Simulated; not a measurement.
# NaSe2Au2, a composed functional: a self-consistent calculation at fixed positions

Program: an electronic-structure code (development build), plane waves with its own PAW datasets. The cell is a known structure type with other elements put in, then strained and with its atoms displaced. It was generated, and needn't be a real material.

## Input

Lengths are in Å, energies in eV and positions fractional. Keys for the starting density, mixing and convergence are left out.

```yaml
crystal:
  lattice:
    - [-0.016824, 3.973541, 0.018047]
    - [3.970203, -0.016824, -0.002636]
    - [1.980991, 1.948908, -6.399664]
  atoms:
    - { symbol: Na, position: [0.017303, 0.065639, 0.963068] }
    - { symbol: Se, position: [0.293109, 0.373664, 0.303935] }
    - { symbol: Se, position: [0.585942, 0.657334, 0.760395] }
    - { symbol: Au, position: [0.682315, 0.198814, 0.501811] }
    - { symbol: Au, position: [0.227215, 0.780403, 0.448985] }
kpoints:
  mp_grid: { grid: [5, 5, 3], shift: [0.0, 0.5, 0.0] }
magnetization:
  spin_polarized: false
scf:
  occupations: { method: fermi_dirac }
  lower_state_search: "off"
hamiltonian:
  pseudopotentials: { kind: paw }
  xc: { exchange: rpw86, correlation: lyp }
basis:
  ecutwfc: 420
```

## Result

- Free energy: -38926.2462 eV per cell, -7785.2492 eV per atom (its zero depends on the PAW datasets)
- Energy extrapolated to zero smearing: -38926.2146 eV per cell
- Valence electrons: 79
- k-points at the start of the run: 38
- Spin: not polarised

Electrons near each atom are the smooth valence density's integral over a sphere (radii in Å: Na 1.40, Se 1.40, Au 1.40). The spheres may overlap, only waves up to 11 Å⁻¹ are summed, and the values aren't ionic charges.

| Atom | Electrons |
|---|---|
| Na 1 | 8.22 |
| Se 2 | 16.10 |
| Se 3 | 15.21 |
| Au 4 | 18.33 |
| Au 5 | 18.51 |

Long-wave Fourier components of the smooth valence density, as its integral over the cell times exp(-iG·r), in electrons:

| h k l | d, Å | Re | Im |
|---|---|---|---|
| 0 0 1 | 6.407 | -28.8 | -2.37 |
| 1 0 0 | 3.805 | -10.6 | -7.43 |
| 0 1 1 | 3.794 | -11.6 | 3.10 |
| 0 1 0 | 3.791 | -1.97 | -0.80 |
| 1 0 1 | 3.785 | -10.7 | -2.58 |
| 0 0 2 | 3.204 | 8.13 | 18.9 |
| 1 0 -1 | 2.923 | 28.6 | 8.88 |
| 0 1 2 | 2.910 | 20.1 | -8.56 |
| 0 1 -1 | 2.906 | 14.1 | -1.12 |
| 1 0 2 | 2.896 | 26.6 | 4.32 |
| 1 -1 0 | 2.820 | 3.26 | 6.79 |
| 1 1 1 | 2.797 | 8.08 | -10.5 |
| 1 -1 -1 | 2.588 | 23.8 | -0.30 |
| 1 -1 1 | 2.574 | 21.3 | 9.65 |

This state isn't known to be the ground state.
